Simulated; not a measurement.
# Pr2COTe, PBE: a self-consistent calculation at fixed positions

Program: an electronic-structure code (development build), plane waves with its own PAW datasets. The cell is a crystal's, with a point defect. It was generated, and needn't be a real material.

## Input

Lengths are in Å, energies in eV and positions fractional. Keys for the starting density, mixing and convergence are left out.

```yaml
crystal:
  lattice:
    - [0.011786, 4.03958, -0.020205]
    - [3.975774, 0.011786, -0.021658]
    - [2.028107, 2.057707, -6.39276]
  atoms:
    - { symbol: Pr, position: [0.338182, 0.355753, 0.314247] }
    - { symbol: Pr, position: [0.658374, 0.663163, 0.697325] }
    - { symbol: C, position: [0.253022, 0.744097, 0.511665] }
    - { symbol: O, position: [0.7414, 0.270063, 0.488888] }
    - { symbol: Te, position: [0.006179, 0.013158, 0.014777] }
kpoints:
  mp_grid: { grid: [5, 5, 3], shift: [0.0, 0.0, 0.5] }
magnetization:
  spin_polarized: false
scf:
  occupations: { method: fermi_dirac }
  lower_state_search: "off"
hamiltonian:
  pseudopotentials: { kind: paw }
  xc: pbe
basis:
  ecutwfc: 420
```

## Result

- Free energy: -21671.7974 eV per cell, -4334.3595 eV per atom (its zero depends on the PAW datasets)
- Energy extrapolated to zero smearing: -21671.5030 eV per cell
- Valence electrons: 52
- k-points at the start of the run: 38
- Spin: not polarised

Electrons near each atom are the smooth valence density's integral over a sphere (radii in Å: Pr 1.40, C 1.06, O 0.95, Te 1.40). The spheres may overlap, only waves up to 11 Å⁻¹ are summed, and the values aren't ionic charges.

| Atom | Electrons |
|---|---|
| Pr 1 | 10.58 |
| Pr 2 | 10.53 |
| C 3 | 3.72 |
| O 4 | 5.65 |
| Te 5 | 14.16 |

Long-wave Fourier components of the smooth valence density, as its integral over the cell times exp(-iG·r), in electrons:

| h k l | d, Å | Re | Im |
|---|---|---|---|
| 0 0 1 | 6.371 | -2.96 | -1.16 |
| 1 0 1 | 3.862 | 3.30 | -3.24 |
| 1 0 0 | 3.840 | 3.07 | 1.44 |
| 0 1 1 | 3.807 | 3.01 | 0.81 |
| 0 1 0 | 3.784 | 2.13 | -2.39 |
| 0 0 2 | 3.186 | 7.99 | -0.91 |
| 1 0 2 | 2.942 | 18.2 | -0.71 |
| 0 1 2 | 2.918 | 19.6 | -5.87 |
| 1 0 -1 | 2.913 | 19.4 | -1.06 |
| 0 1 -1 | 2.887 | 20.5 | 1.81 |
| 1 1 1 | 2.842 | 12.3 | -2.64 |
| 1 -1 0 | 2.825 | 12.5 | 0.45 |
| 1 1 2 | 2.610 | 11.0 | -2.08 |
| 1 -1 -1 | 2.583 | 10.5 | 1.20 |

This state isn't known to be the ground state.
